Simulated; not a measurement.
# B4P2Fe10, PBE: a self-consistent calculation at fixed positions

Program: an electronic-structure code (development build), plane waves with its own PAW datasets. The cell is a slab in vacuum. It was generated, and needn't be a real material.

## Input

Lengths are in Å, energies in eV and positions fractional. Keys for the starting density, mixing and convergence are left out.

```yaml
crystal:
  lattice:
    - [5.566197, 0.0, 0.0]
    - [2.795197, -5.888334, 0.0]
    - [0.0, 0.0, 21.63360102]
  atoms:
    - { symbol: B, position: [0.697463, 0.253341, 0.53177653] }
    - { symbol: B, position: [0.289811, 0.145688, 0.47536048] }
    - { symbol: B, position: [0.894322, 0.381604, 0.57342376] }
    - { symbol: B, position: [0.60127, 0.040294, 0.40783933] }
    - { symbol: P, position: [0.153988, 0.675136, 0.4968706] }
    - { symbol: P, position: [0.54505, 0.878005, 0.60709269] }
    - { symbol: Fe, position: [0.951969, 0.05005, 0.43347039] }
    - { symbol: Fe, position: [0.327666, 0.279575, 0.54506937] }
    - { symbol: Fe, position: [0.696868, 0.904546, 0.51603301] }
    - { symbol: Fe, position: [0.122727, 0.03486, 0.54550199] }
    - { symbol: Fe, position: [0.426491, 0.810467, 0.43250216] }
    - { symbol: Fe, position: [0.961688, 0.719754, 0.39290731] }
    - { symbol: Fe, position: [0.472446, 0.597631, 0.54469633] }
    - { symbol: Fe, position: [0.988224, 0.63894, 0.59568384] }
    - { symbol: Fe, position: [0.911058, 0.480097, 0.47991729] }
    - { symbol: Fe, position: [0.456754, 0.411972, 0.44015146] }
kpoints:
  mp_grid: { grid: [4, 3, 1], shift: [0.0, 0.5, 0.0] }
magnetization:
  spin_polarized: false
scf:
  occupations: { method: gaussian, width: 0.0396 }
  lower_state_search: "off"
hamiltonian:
  pseudopotentials: { kind: paw }
  xc: pbe
efield:
  axis: 3
  dipole_correction: true
  amplitude: -0.285
basis:
  ecutwfc: 420
```

## Result

- Free energy: -46928.3895 eV per cell, -2933.0243 eV per atom (its zero depends on the PAW datasets)
- Energy extrapolated to zero smearing: -46928.3718 eV per cell
- Valence electrons: 182
- k-points at the start of the run: 7
- Spin: not polarised

Electrons near each atom are the smooth valence density's integral over a sphere (radii in Å: B 1.15, P 1.39, Fe 1.40). The spheres may overlap, only waves up to 11 Å⁻¹ are summed, and the values aren't ionic charges.

| Atom | Electrons |
|---|---|
| B 1 | 2.93 |
| B 2 | 3.13 |
| B 3 | 2.87 |
| B 4 | 2.63 |
| P 5 | 5.87 |
| P 6 | 4.61 |
| Fe 7 | 15.81 |
| Fe 8 | 16.51 |
| Fe 9 | 16.13 |
| Fe 10 | 16.03 |
| Fe 11 | 15.74 |
| Fe 12 | 15.46 |
| Fe 13 | 16.47 |
| Fe 14 | 15.79 |
| Fe 15 | 15.92 |
| Fe 16 | 15.77 |

Long-wave Fourier components of the smooth valence density, as its integral over the cell times exp(-iG·r), in electrons:

| h k l | d, Å | Re | Im |
|---|---|---|---|
| 0 0 1 | 21.634 | -166 | -3.94 |
| 0 0 2 | 10.817 | 124 | 5.87 |
| 0 0 3 | 7.211 | -70.4 | -4.46 |
| 0 1 0 | 5.888 | -4.91 | 23.3 |
| 0 1 1 | 5.682 | 8.27 | -22.4 |
| 0 1 -1 | 5.682 | 0.33 | -13.6 |
| 0 0 4 | 5.408 | 19.9 | -0.41 |
| 0 1 2 | 5.172 | -9.13 | 11.9 |
| 0 1 -2 | 5.172 | 3.77 | -2.31 |
| 1 1 0 | 5.036 | -6.75 | 10.0 |
| 1 0 0 | 5.028 | 8.93 | -4.47 |
| 1 1 1 | 4.905 | 8.50 | -15.9 |
| 1 1 -1 | 4.905 | 1.56 | 2.45 |
| 1 0 1 | 4.898 | -1.34 | 3.66 |

This state isn't known to be the ground state.
